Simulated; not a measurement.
# O8S3Se, PBE: a self-consistent calculation at fixed positions

Program: an electronic-structure code (development build), plane waves with its own PAW datasets. The cell is a crystal's, with a point defect. It was generated, and needn't be a real material.

## Input

Lengths are in Å, energies in eV and positions fractional. Keys for the starting density, mixing and convergence are left out.

```yaml
crystal:
  lattice:
    - [4.888072, -0.050117, 0.007559]
    - [-0.04417, 4.313512, -0.043066]
    - [0.011224, -0.072549, 7.20664]
  atoms:
    - { symbol: O, position: [0.251747, 0.156981, 0.840841] }
    - { symbol: O, position: [0.750152, 0.841515, 0.339831] }
    - { symbol: O, position: [0.755444, 0.154119, 0.834996] }
    - { symbol: O, position: [0.243788, 0.846749, 0.337703] }
    - { symbol: O, position: [0.498096, 0.624867, 0.960324] }
    - { symbol: O, position: [0.493358, 0.377375, 0.46202] }
    - { symbol: O, position: [0.993104, 0.740356, 0.673327] }
    - { symbol: O, position: [0.007101, 0.259127, 0.175372] }
    - { symbol: S, position: [0.501188, 0.253947, 0.999257] }
    - { symbol: Se, position: [0.497962, 0.741079, 0.496567] }
    - { symbol: S, position: [0.004046, 0.122356, 0.375816] }
    - { symbol: S, position: [0.990571, 0.872906, 0.867175] }
kpoints:
  mp_grid: { grid: [4, 4, 3], shift: [0.0, 0.0, 0.5] }
magnetization:
  spin_polarized: false
scf:
  occupations: { method: fermi_dirac }
  lower_state_search: "off"
hamiltonian:
  pseudopotentials: { kind: paw }
  xc: pbe
basis:
  ecutwfc: 420
```

## Result

- Free energy: -12702.8445 eV per cell, -1058.5704 eV per atom (its zero depends on the PAW datasets)
- Energy extrapolated to zero smearing: -12702.8445 eV per cell
- Valence electrons: 82
- k-points at the start of the run: 26
- Spin: not polarised

Electrons near each atom are the smooth valence density's integral over a sphere (radii in Å: O 0.95, S 1.32, Se 1.40). The spheres may overlap, only waves up to 11 Å⁻¹ are summed, and the values aren't ionic charges.

| Atom | Electrons |
|---|---|
| O 1 | 5.74 |
| O 2 | 5.83 |
| O 3 | 5.75 |
| O 4 | 5.81 |
| O 5 | 5.66 |
| O 6 | 5.84 |
| O 7 | 5.84 |
| O 8 | 5.73 |
| S 9 | 6.27 |
| Se 10 | 16.95 |
| S 11 | 6.61 |
| S 12 | 6.84 |

Long-wave Fourier components of the smooth valence density, as its integral over the cell times exp(-iG·r), in electrons:

| h k l | d, Å | Re | Im |
|---|---|---|---|
| 0 0 1 | 7.205 | -9.92 | -0.09 |
| 1 0 0 | 4.887 | -8.90 | -0.30 |
| 0 1 0 | 4.312 | 7.74 | 9.14 |
| 1 0 1 | 4.050 | 7.98 | 0.30 |
| 1 0 -1 | 4.039 | 9.51 | -0.09 |
| 0 1 -1 | 3.733 | 0.07 | -18.1 |
| 0 1 1 | 3.668 | 0.95 | -17.9 |
| 0 0 2 | 3.603 | 8.77 | 20.2 |
| 1 -1 0 | 3.267 | 11.1 | 8.59 |
| 1 1 0 | 3.201 | 9.63 | -8.15 |
| 1 -1 1 | 2.994 | 7.66 | -5.12 |
| 1 -1 -1 | 2.956 | -8.86 | -4.87 |
| 1 1 -1 | 2.940 | 7.97 | 4.84 |
| 1 1 1 | 2.911 | -9.38 | 4.90 |

This state isn't known to be the ground state.
